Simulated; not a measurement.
# Pr2O4, PBEsol +U: a self-consistent calculation at fixed positions

Program: an electronic-structure code (development build), plane waves with its own PAW datasets. The cell is a known structure type with other elements put in, at an estimated volume. It was generated, and needn't be a real material.

## Input

Lengths are in Å, energies in eV and positions fractional. Keys for the starting density, mixing and convergence are left out.

```yaml
crystal:
  lattice:
    - [2.71314735, 2.71314735, 0.0]
    - [-2.71314735, 2.71314735, 0.0]
    - [0.0, 0.0, 5.42629469]
  symmetry: { detect: false, time_reversal: true }
  atoms:
    - { symbol: Pr, position: [0.0, 0.0, 0.0], spin: 1.0 }
    - { symbol: Pr, position: [0.5, 0.5, 0.5], spin: -1.0 }
    - { symbol: O, position: [0.5, 0.0, 0.25] }
    - { symbol: O, position: [0.0, 0.5, 0.75] }
    - { symbol: O, position: [0.5, 0.0, 0.75] }
    - { symbol: O, position: [0.0, 0.5, 0.25] }
kpoints:
  mp_grid: { grid: [5, 5, 4], shift: [0.5, 0.5, 0.0] }
magnetization:
  spin_polarized: true
scf:
  occupations: { method: fermi_dirac }
hamiltonian:
  pseudopotentials: { kind: paw }
  xc: pbesol
  hubbard:
    projectors: all-electron-ortho-atomic
    sites: [{ species: Pr, l: f, u_eff: 7.11 }]
basis:
  ecutwfc: 420
```

## Result

- Free energy: -15930.3467 eV per cell, -2655.0578 eV per atom (its zero depends on the PAW datasets)
- Energy extrapolated to zero smearing: -15930.3378 eV per cell
- Valence electrons: 50
- k-points at the start of the run: 51
- Spin: collinear
- Total spin moment of the cell: about 0.0 μB

Electrons near each atom are the smooth valence density's integral over a sphere (radii in Å: Pr 1.40, O 0.95). The spheres may overlap, only waves up to 11 Å⁻¹ are summed, and the values aren't ionic charges. The spin moments are the program's own, from other spheres that don't overlap.

| Atom | Electrons | Spin moment, μB |
|---|---|---|
| Pr 1 | 10.40 | 1.22 |
| Pr 2 | 10.40 | -1.22 |
| O 3 | 5.68 | 0.02 |
| O 4 | 5.68 | -0.02 |
| O 5 | 5.68 | 0.02 |
| O 6 | 5.68 | -0.02 |

Long-wave Fourier components of the smooth valence density, as its integral over the cell times exp(-iG·r), in electrons:

| h k l | d, Å | Re | Im |
|---|---|---|---|
| 0 1 1 | 3.133 | 11.6 | 0.00 |
| 0 1 -1 | 3.133 | 11.6 | 0.00 |
| 1 0 1 | 3.133 | 11.6 | 0.00 |
| 1 0 -1 | 3.133 | 11.6 | 0.00 |
| 1 1 0 | 2.713 | -7.61 | 0.00 |
| 1 -1 0 | 2.713 | -7.61 | 0.00 |
| 0 0 2 | 2.713 | -7.62 | 0.00 |
| 0 2 0 | 1.919 | 15.3 | 0.00 |
| 2 0 0 | 1.919 | 15.2 | 0.00 |
| 1 1 2 | 1.919 | 15.2 | 0.00 |
| 1 1 -2 | 1.919 | 15.2 | 0.00 |
| 1 -1 2 | 1.919 | 15.2 | 0.00 |
| 1 -1 -2 | 1.919 | 15.2 | 0.00 |
| 1 2 1 | 1.636 | 1.75 | 0.00 |

This state isn't known to be the ground state. An open f shell has many self-consistent states, and a run often ends in a higher one.
